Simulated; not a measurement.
# Er2Pt4, PBEsol: a self-consistent calculation at fixed positions

Program: an electronic-structure code (development build), plane waves with its own PAW datasets. The cell matches entry 1524291 of the Crystallography Open Database, at 1.001 times its volume per atom.

## Input

Lengths are in Å, energies in eV and positions fractional. Keys for the starting density, mixing and convergence are left out.

```yaml
crystal:
  lattice:
    - [0.0, 3.78865361, 3.78865361]
    - [3.78865361, 0.0, 3.78865361]
    - [3.78865361, 3.78865361, 0.0]
  atoms:
    - { symbol: Er, position: [0.0, 0.0, 0.0] }
    - { symbol: Er, position: [0.25, 0.25, 0.25] }
    - { symbol: Pt, position: [0.625, 0.625, 0.625] }
    - { symbol: Pt, position: [0.125, 0.625, 0.625] }
    - { symbol: Pt, position: [0.625, 0.625, 0.125] }
    - { symbol: Pt, position: [0.625, 0.125, 0.625] }
kpoints:
  mp_grid: { grid: [4, 4, 4], shift: [0.0, 0.0, 0.0] }
magnetization:
  spin_polarized: false
scf:
  occupations: { method: fermi_dirac, width: 0.1438 }
  lower_state_search: "off"
hamiltonian:
  pseudopotentials: { kind: paw }
  xc: pbesol
basis:
  ecutwfc: 420
```

## Result

- Free energy: -73487.2977 eV per cell, -12247.8829 eV per atom (its zero depends on the PAW datasets)
- Energy extrapolated to zero smearing: -73486.3723 eV per cell
- Valence electrons: 116
- k-points at the start of the run: 8
- Spin: not polarised

Electrons near each atom are the smooth valence density's integral over a sphere (radii in Å: Er 1.40, Pt 1.40). The spheres may overlap, only waves up to 11 Å⁻¹ are summed, and the values aren't ionic charges.

| Atom | Electrons |
|---|---|
| Er 1 | 20.05 |
| Er 2 | 20.05 |
| Pt 3 | 17.18 |
| Pt 4 | 17.18 |
| Pt 5 | 17.18 |
| Pt 6 | 17.18 |

Long-wave Fourier components of the smooth valence density, as its integral over the cell times exp(-iG·r), in electrons:

| h k l | d, Å | Re | Im |
|---|---|---|---|
| 0 0 1 | 4.375 | -2.25 | 2.25 |
| 0 1 0 | 4.375 | -2.25 | 2.25 |
| 1 0 0 | 4.375 | -2.25 | 2.25 |
| 1 1 1 | 4.375 | -2.25 | -2.25 |
| 0 1 -1 | 2.679 | 26.7 | 0.00 |
| 1 0 -1 | 2.679 | 26.7 | 0.00 |
| 1 1 2 | 2.679 | 26.7 | 0.00 |
| 1 2 1 | 2.679 | 26.7 | 0.00 |
| 1 -1 0 | 2.679 | 26.7 | 0.00 |
| 2 1 1 | 2.679 | 26.7 | 0.00 |
| 0 1 2 | 2.285 | 22.9 | 22.9 |
| 0 2 1 | 2.285 | 22.9 | 22.9 |
| 1 0 2 | 2.285 | 22.9 | 22.9 |
| 1 1 -1 | 2.285 | 22.9 | -22.9 |

This state isn't known to be the ground state.
